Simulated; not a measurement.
# Mo4B4, PBE: a self-consistent calculation at fixed positions

Program: an electronic-structure code (development build), plane waves with its own PAW datasets. The cell is a known structure type with other elements put in, at an estimated volume. It was generated, and needn't be a real material.

## Input

Lengths are in Å, energies in eV and positions fractional. Keys for the starting density, mixing and convergence are left out.

```yaml
crystal:
  lattice:
    - [0.0, 3.109787, 0.0]
    - [3.109787, 0.0, 0.0]
    - [1.554893, 1.554893, -8.450834]
  atoms:
    - { symbol: Mo, position: [0.197, 0.197, 0.606] }
    - { symbol: Mo, position: [0.947, 0.447, 0.106] }
    - { symbol: Mo, position: [0.553, 0.053, 0.894] }
    - { symbol: Mo, position: [0.803, 0.803, 0.394] }
    - { symbol: B, position: [0.352, 0.352, 0.296] }
    - { symbol: B, position: [0.102, 0.602, 0.796] }
    - { symbol: B, position: [0.398, 0.898, 0.204] }
    - { symbol: B, position: [0.648, 0.648, 0.704] }
kpoints:
  mp_grid: { grid: [6, 6, 2], shift: [0.5, 0.5, 0.5] }
magnetization:
  spin_polarized: false
scf:
  occupations: { method: fermi_dirac }
  lower_state_search: "off"
hamiltonian:
  pseudopotentials: { kind: paw }
  xc: pbe
basis:
  ecutwfc: 420
```

## Result

- Free energy: -20451.4208 eV per cell, -2556.4276 eV per atom (its zero depends on the PAW datasets)
- Energy extrapolated to zero smearing: -20451.3673 eV per cell
- Valence electrons: 68
- k-points at the start of the run: 21
- Spin: not polarised

Electrons near each atom are the smooth valence density's integral over a sphere (radii in Å: Mo 1.40, B 1.15). The spheres may overlap, only waves up to 11 Å⁻¹ are summed, and the values aren't ionic charges.

| Atom | Electrons |
|---|---|
| Mo 1 | 13.07 |
| Mo 2 | 13.07 |
| Mo 3 | 13.07 |
| Mo 4 | 13.07 |
| B 5 | 3.50 |
| B 6 | 3.50 |
| B 7 | 3.50 |
| B 8 | 3.50 |

Long-wave Fourier components of the smooth valence density, as its integral over the cell times exp(-iG·r), in electrons:

| h k l | d, Å | Re | Im |
|---|---|---|---|
| 0 0 2 | 4.225 | 2.77 | 0.00 |
| 0 1 0 | 3.058 | 3.44 | -3.44 |
| 1 0 0 | 3.058 | 3.44 | 3.44 |
| 0 1 1 | 3.058 | 3.44 | 3.44 |
| 1 0 1 | 3.058 | 3.44 | -3.44 |
| 0 1 2 | 2.723 | -9.39 | 9.39 |
| 0 1 -1 | 2.723 | -9.39 | -9.39 |
| 1 0 2 | 2.723 | -9.39 | -9.39 |
| 1 0 -1 | 2.723 | -9.39 | 9.39 |
| 0 1 3 | 2.289 | 11.0 | 11.0 |
| 0 1 -2 | 2.289 | 11.0 | -11.0 |
| 1 0 3 | 2.289 | 11.0 | -11.0 |
| 1 0 -2 | 2.289 | 11.0 | 11.0 |
| 1 1 0 | 2.128 | -15.9 | 0.00 |

This state isn't known to be the ground state.
